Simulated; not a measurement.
# Tl2H4O4, HSE06: a self-consistent calculation at fixed positions

Program: an electronic-structure code (development build), plane waves with its own PAW datasets. The cell is a known structure type with other elements put in, at an estimated volume. It was generated, and needn't be a real material.

## Input

Lengths are in Å, energies in eV and positions fractional. Keys for the starting density, mixing and convergence are left out.

```yaml
crystal:
  lattice:
    - [-0.092215, 0.0, 3.474946]
    - [5.784087, 0.0, 0.0]
    - [2.845936, 5.219873, 1.737473]
  atoms:
    - { symbol: Tl, position: [0.84746, 0.84746, 0.30508] }
    - { symbol: Tl, position: [0.15254, 0.15254, 0.69492] }
    - { symbol: H, position: [0.162532, 0.675914, 0.67609] }
    - { symbol: H, position: [0.838622, 0.352004, 0.32391] }
    - { symbol: H, position: [0.832, 0.5, 0.0] }
    - { symbol: O, position: [0.489, 0.115, 0.0] }
    - { symbol: O, position: [0.2154, 0.5994, 0.5592] }
    - { symbol: O, position: [0.7746, 0.1586, 0.4408] }
    - { symbol: H, position: [0.25, 0.666, 0.0] }
    - { symbol: O, position: [0.942, 0.687, 0.0] }
kpoints:
  mp_grid: { grid: [3, 2, 2], shift: [0, 0, 0] }
magnetization:
  spin_polarized: false
scf:
  occupations: { method: fermi_dirac }
hamiltonian:
  pseudopotentials: { kind: paw }
  xc: hse06
basis:
  ecutwfc: 420
```

## Result

The hybrid ran on the mesh above. Its free energy and density were then corrected to a 6×4×4 mesh, by adding the change that a PBE run showed between the two meshes.

- Free energy: -25221.0552 eV per cell, -2522.1055 eV per atom (its zero depends on the PAW datasets)
- Valence electrons: 54
- k-points at the start of the run: 8
- Spin: not polarised

Electrons near each atom are the smooth valence density's integral over a sphere (radii in Å: Tl 1.40, H 0.66, O 0.95). The spheres may overlap, only waves up to 11 Å⁻¹ are summed, and the values aren't ionic charges.

| Atom | Electrons |
|---|---|
| Tl 1 | 11.29 |
| Tl 2 | 11.29 |
| H 3 | 1.01 |
| H 4 | 1.01 |
| H 5 | 0.69 |
| O 6 | 5.52 |
| O 7 | 5.84 |
| O 8 | 5.84 |
| H 9 | 0.80 |
| O 10 | 5.82 |

Long-wave Fourier components of the smooth valence density, as its integral over the cell times exp(-iG·r), in electrons:

| h k l | d, Å | Re | Im |
|---|---|---|---|
| 0 0 1 | 5.220 | -5.39 | 0.00 |
| 0 1 0 | 5.058 | 10.4 | 0.50 |
| 0 1 1 | 5.058 | 10.4 | 0.50 |
| 1 0 0 | 3.297 | 11.0 | 1.33 |
| 1 0 1 | 3.297 | 11.0 | 1.33 |
| 1 -1 0 | 3.014 | 2.11 | -2.05 |
| 0 1 2 | 2.982 | -7.88 | 4.74 |
| 0 1 -1 | 2.982 | -7.88 | 4.74 |
| 1 1 1 | 2.944 | -0.20 | -0.37 |
| 0 2 1 | 2.891 | 12.5 | 0.97 |
| 1 -1 1 | 2.610 | -1.52 | -12.1 |
| 1 -1 -1 | 2.610 | -1.52 | -12.1 |
| 0 0 2 | 2.610 | 5.22 | 0.00 |
| 1 1 0 | 2.564 | -4.09 | 10.5 |

This state isn't known to be the ground state.
